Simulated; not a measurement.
# Na2Eu2As2S8, PBE: a self-consistent calculation at fixed positions

Program: an electronic-structure code (development build), plane waves with its own PAW datasets. The cell is strained, with displaced atoms. It was generated, and needn't be a real material.

## Input

Lengths are in Å, energies in eV and positions fractional. Keys for the starting density, mixing and convergence are left out.

```yaml
crystal:
  lattice:
    - [-10.082323, 0.077332, -0.173228]
    - [0.097116, -5.01963, 3.379524]
    - [0.020067, 4.984994, 3.32851]
  atoms:
    - { symbol: Na, position: [0.747226, 0.790852, 0.417275] }
    - { symbol: Na, position: [0.26192, 0.424009, 0.789584] }
    - { symbol: Eu, position: [0.50805, 0.034483, 0.049647] }
    - { symbol: Eu, position: [0.991727, 0.038825, 0.038348] }
    - { symbol: As, position: [0.246008, 0.770106, 0.337367] }
    - { symbol: As, position: [0.753093, 0.372078, 0.787057] }
    - { symbol: S, position: [0.436167, 0.597263, 0.189189] }
    - { symbol: S, position: [0.568476, 0.173101, 0.590395] }
    - { symbol: S, position: [0.073864, 0.606037, 0.177282] }
    - { symbol: S, position: [0.930361, 0.186896, 0.589775] }
    - { symbol: S, position: [0.24416, 0.856783, 0.707788] }
    - { symbol: S, position: [0.744156, 0.7305, 0.871368] }
    - { symbol: S, position: [0.750735, 0.328273, 0.123894] }
    - { symbol: S, position: [0.25461, 0.122312, 0.310537] }
kpoints:
  mp_grid: { grid: [2, 3, 3], shift: [0.0, 0.5, 0.5] }
magnetization:
  spin_polarized: false
scf:
  occupations: { method: fermi_dirac }
  lower_state_search: "off"
hamiltonian:
  pseudopotentials: { kind: paw }
  xc: pbe
basis:
  ecutwfc: 420
```

## Result

- Free energy: -37433.1590 eV per cell, -2673.7971 eV per atom (its zero depends on the PAW datasets)
- Energy extrapolated to zero smearing: -37432.2444 eV per cell
- Valence electrons: 130
- k-points at the start of the run: 10
- Spin: not polarised

Electrons near each atom are the smooth valence density's integral over a sphere (radii in Å: Na 1.40, Eu 1.40, As 1.40, S 1.32). The spheres may overlap, only waves up to 11 Å⁻¹ are summed, and the values aren't ionic charges.

| Atom | Electrons |
|---|---|
| Na 1 | 8.29 |
| Na 2 | 8.27 |
| Eu 3 | 14.66 |
| Eu 4 | 14.65 |
| As 5 | 14.90 |
| As 6 | 14.75 |
| S 7 | 5.32 |
| S 8 | 5.32 |
| S 9 | 5.54 |
| S 10 | 5.32 |
| S 11 | 5.48 |
| S 12 | 5.57 |
| S 13 | 5.48 |
| S 14 | 5.40 |

Long-wave Fourier components of the smooth valence density, as its integral over the cell times exp(-iG·r), in electrons:

| h k l | d, Å | Re | Im |
|---|---|---|---|
| 1 0 0 | 10.077 | -0.49 | 1.65 |
| 0 1 0 | 5.595 | 14.6 | -0.82 |
| 0 0 1 | 5.544 | 17.2 | -5.52 |
| 2 0 0 | 5.038 | -20.5 | 0.09 |
| 0 1 -1 | 5.002 | -13.4 | 2.88 |
| 1 -1 0 | 4.971 | -16.1 | -4.04 |
| 1 0 -1 | 4.899 | 16.6 | 5.66 |
| 1 0 1 | 4.817 | -16.0 | 7.06 |
| 1 1 0 | 4.816 | 16.2 | -4.07 |
| 1 -1 1 | 4.507 | 2.45 | 2.63 |
| 1 1 -1 | 4.454 | -2.24 | 0.27 |
| 2 -1 0 | 3.815 | 25.9 | 12.8 |
| 2 0 -1 | 3.767 | 26.4 | 13.3 |
| 2 0 1 | 3.692 | 22.8 | -12.3 |

This state isn't known to be the ground state.
